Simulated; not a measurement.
# Sn4Zr2, r2SCAN: a self-consistent calculation at fixed positions

Program: an electronic-structure code (development build), plane waves with its own PAW datasets. The cell is a known structure type with other elements put in, at an estimated volume, with no exact symmetry. It was generated, and needn't be a real material.

## Input

Lengths are in Å, energies in eV and positions fractional. Keys for the starting density, mixing and convergence are left out.

```yaml
crystal:
  lattice:
    - [4.26969763, 0.07524839, -0.11123985]
    - [1.98616048, -8.22796938, -0.11161058]
    - [0.11039783, -0.02812077, -4.11971884]
  atoms:
    - { symbol: Sn, position: [0.756235, 0.503537, 0.805554] }
    - { symbol: Sn, position: [0.264756, 0.490606, 0.309073] }
    - { symbol: Zr, position: [0.08512, 0.806848, 0.708869] }
    - { symbol: Zr, position: [0.905889, 0.241962, 0.271232] }
    - { symbol: Sn, position: [0.461873, 0.140388, 0.732165] }
    - { symbol: Sn, position: [0.590366, 0.89925, 0.290252] }
kpoints:
  mp_grid: { grid: [4, 2, 5], shift: [0.0, 0.5, 0.0] }
magnetization:
  spin_polarized: false
scf:
  occupations: { method: fermi_dirac }
  lower_state_search: "off"
hamiltonian:
  pseudopotentials: { kind: paw }
  xc: r2scan
basis:
  ecutwfc: 500
```

## Result

- Free energy: -32545.9809 eV per cell, -5424.3302 eV per atom (its zero depends on the PAW datasets)
- Energy extrapolated to zero smearing: -32545.9453 eV per cell
- Valence electrons: 80
- k-points at the start of the run: 20
- Spin: not polarised

Electrons near each atom are the smooth valence density's integral over a sphere (radii in Å: Sn 1.40, Zr 1.40). The spheres may overlap, only waves up to 11 Å⁻¹ are summed, and the values aren't ionic charges.

| Atom | Electrons |
|---|---|
| Sn 1 | 12.37 |
| Sn 2 | 12.39 |
| Zr 3 | 9.89 |
| Zr 4 | 10.02 |
| Sn 5 | 12.40 |
| Sn 6 | 12.43 |

Long-wave Fourier components of the smooth valence density, as its integral over the cell times exp(-iG·r), in electrons:

| h k l | d, Å | Re | Im |
|---|---|---|---|
| 0 1 0 | 8.261 | -2.88 | -3.45 |
| 1 0 0 | 4.165 | -5.63 | 3.58 |
| 0 2 0 | 4.130 | 7.47 | 4.90 |
| 0 0 1 | 4.115 | -7.06 | 0.06 |
| 1 1 0 | 4.092 | -7.75 | 4.04 |
| 0 1 1 | 3.706 | -4.74 | -0.52 |
| 0 1 -1 | 3.662 | -1.56 | -1.70 |
| 1 -1 0 | 3.432 | -10.7 | -0.65 |
| 1 2 0 | 3.314 | -13.4 | 5.17 |
| 1 0 1 | 3.000 | -1.97 | 5.00 |
| 1 1 1 | 2.985 | 2.50 | -4.94 |
| 0 2 1 | 2.937 | 13.7 | -4.67 |
| 0 2 -1 | 2.894 | -11.0 | -0.06 |
| 1 0 -1 | 2.859 | 4.04 | 5.15 |

This state isn't known to be the ground state.
